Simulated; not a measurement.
# Ta2O8Nd2, r2SCAN: a self-consistent calculation at fixed positions

Program: an electronic-structure code (development build), plane waves with its own PAW datasets. The cell is a known structure type with other elements put in, at an estimated volume. It was generated, and needn't be a real material.

## Input

Lengths are in Å, energies in eV and positions fractional. Keys for the starting density, mixing and convergence are left out.

```yaml
crystal:
  lattice:
    - [5.428527, 0.0, 0.0]
    - [0.0, 5.584678, 0.0]
    - [-0.600067, 0.0, 5.20216]
  atoms:
    - { symbol: Ta, position: [0.25, 0.3069, 0.0] }
    - { symbol: Ta, position: [0.75, 0.6931, 0.0] }
    - { symbol: O, position: [0.4965, 0.4348, 0.2688] }
    - { symbol: O, position: [0.0035, 0.4348, 0.7312] }
    - { symbol: O, position: [0.5035, 0.5652, 0.7312] }
    - { symbol: O, position: [0.9965, 0.5652, 0.2688] }
    - { symbol: O, position: [0.0997, 0.0868, 0.2534] }
    - { symbol: O, position: [0.4003, 0.0868, 0.7466] }
    - { symbol: O, position: [0.9003, 0.9132, 0.7466] }
    - { symbol: O, position: [0.5997, 0.9132, 0.2534] }
    - { symbol: Nd, position: [0.25, 0.7656, 0.5] }
    - { symbol: Nd, position: [0.75, 0.2344, 0.5] }
kpoints:
  mp_grid: { grid: [4, 3, 4], shift: [0.5, 0.0, 0.0] }
magnetization:
  spin_polarized: false
scf:
  occupations: { method: fermi_dirac }
  lower_state_search: standard
hamiltonian:
  pseudopotentials: { kind: paw }
  xc: r2scan
basis:
  ecutwfc: 500
```

## Result

- Free energy: -39137.3266 eV per cell, -3261.4439 eV per atom (its zero depends on the PAW datasets)
- Energy extrapolated to zero smearing: -39136.9582 eV per cell
- Valence electrons: 102
- k-points at the start of the run: 16
- Spin: not polarised

Electrons near each atom are the smooth valence density's integral over a sphere (radii in Å: Ta 1.40, O 0.95, Nd 1.40). The spheres may overlap, only waves up to 11 Å⁻¹ are summed, and the values aren't ionic charges.

| Atom | Electrons |
|---|---|
| Ta 1 | 11.33 |
| Ta 2 | 11.33 |
| O 3 | 5.83 |
| O 4 | 5.83 |
| O 5 | 5.83 |
| O 6 | 5.83 |
| O 7 | 5.69 |
| O 8 | 5.69 |
| O 9 | 5.69 |
| O 10 | 5.69 |
| Nd 11 | 11.82 |
| Nd 12 | 11.82 |

Long-wave Fourier components of the smooth valence density, as its integral over the cell times exp(-iG·r), in electrons:

| h k l | d, Å | Re | Im |
|---|---|---|---|
| 0 1 0 | 5.585 | -6.11 | 0.00 |
| 0 0 1 | 5.202 | -4.40 | 0.00 |
| 1 1 0 | 3.879 | -4.78 | 0.00 |
| 1 -1 0 | 3.879 | 4.78 | 0.00 |
| 0 1 1 | 3.807 | -5.30 | 0.00 |
| 0 1 -1 | 3.807 | -5.30 | 0.00 |
| 1 1 -1 | 3.240 | -26.6 | 0.00 |
| 1 -1 -1 | 3.240 | 26.6 | 0.00 |
| 1 1 1 | 2.994 | -25.3 | 0.00 |
| 1 -1 1 | 2.994 | 25.3 | 0.00 |
| 0 2 0 | 2.792 | -0.88 | 0.00 |
| 2 0 0 | 2.696 | -0.60 | 0.00 |
| 0 0 2 | 2.601 | -10.8 | 0.00 |
| 2 0 -1 | 2.514 | 12.4 | 0.00 |

This state isn't known to be the ground state.
